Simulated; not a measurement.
# Sr2Zn4, r2SCAN: a self-consistent calculation at fixed positions

Program: an electronic-structure code (development build), plane waves with its own PAW datasets. The cell is strained, with displaced atoms. It was generated, and needn't be a real material.

## Input

Lengths are in Å, energies in eV and positions fractional. Keys for the starting density, mixing and convergence are left out.

```yaml
crystal:
  lattice:
    - [-2.445342, 3.841278, 3.875208]
    - [4.836874, -0.098018, 0.06482]
    - [2.285466, 3.927878, -4.059236]
  atoms:
    - { symbol: Sr, position: [0.307753, 0.041285, 0.206315] }
    - { symbol: Sr, position: [0.697701, 0.956535, 0.800767] }
    - { symbol: Zn, position: [0.269866, 0.337572, 0.596165] }
    - { symbol: Zn, position: [0.897547, 0.334547, 0.225908] }
    - { symbol: Zn, position: [0.721244, 0.659499, 0.394891] }
    - { symbol: Zn, position: [0.109499, 0.660125, 0.78152] }
kpoints:
  mp_grid: { grid: [4, 4, 3], shift: [0.0, 0.5, 0.0] }
magnetization:
  spin_polarized: false
scf:
  occupations: { method: gaussian, width: 0.0529 }
  lower_state_search: "off"
hamiltonian:
  pseudopotentials: { kind: paw }
  xc: r2scan
basis:
  ecutwfc: 500
```

## Result

- Free energy: -20414.2480 eV per cell, -3402.3747 eV per atom (its zero depends on the PAW datasets)
- Energy extrapolated to zero smearing: -20414.2446 eV per cell
- Valence electrons: 68
- k-points at the start of the run: 24
- Spin: not polarised

Electrons near each atom are the smooth valence density's integral over a sphere (radii in Å: Sr 1.40, Zn 1.40). The spheres may overlap, only waves up to 11 Å⁻¹ are summed, and the values aren't ionic charges.

| Atom | Electrons |
|---|---|
| Sr 1 | 8.00 |
| Sr 2 | 8.00 |
| Zn 3 | 11.11 |
| Zn 4 | 11.12 |
| Zn 5 | 11.11 |
| Zn 6 | 11.11 |

Long-wave Fourier components of the smooth valence density, as its integral over the cell times exp(-iG·r), in electrons:

| h k l | d, Å | Re | Im |
|---|---|---|---|
| 0 0 1 | 5.699 | -9.16 | -0.68 |
| 1 0 0 | 5.443 | 8.46 | -0.38 |
| 0 1 0 | 4.182 | -8.58 | -0.19 |
| 1 -1 0 | 4.178 | -1.34 | 1.08 |
| 1 -1 -1 | 4.090 | -8.33 | 0.22 |
| 0 1 1 | 4.030 | 0.32 | 0.79 |
| 1 0 -1 | 3.995 | -8.30 | 0.05 |
| 1 0 1 | 3.879 | 16.0 | 0.58 |
| 0 1 -1 | 2.957 | 16.1 | 0.66 |
| 1 -1 1 | 2.931 | -21.9 | -0.55 |
| 0 0 2 | 2.849 | -17.7 | 1.31 |
| 1 -1 -2 | 2.841 | 16.2 | 0.27 |
| 1 1 0 | 2.833 | -15.3 | -0.42 |
| 2 -1 0 | 2.829 | -19.2 | 1.46 |

This state isn't known to be the ground state.
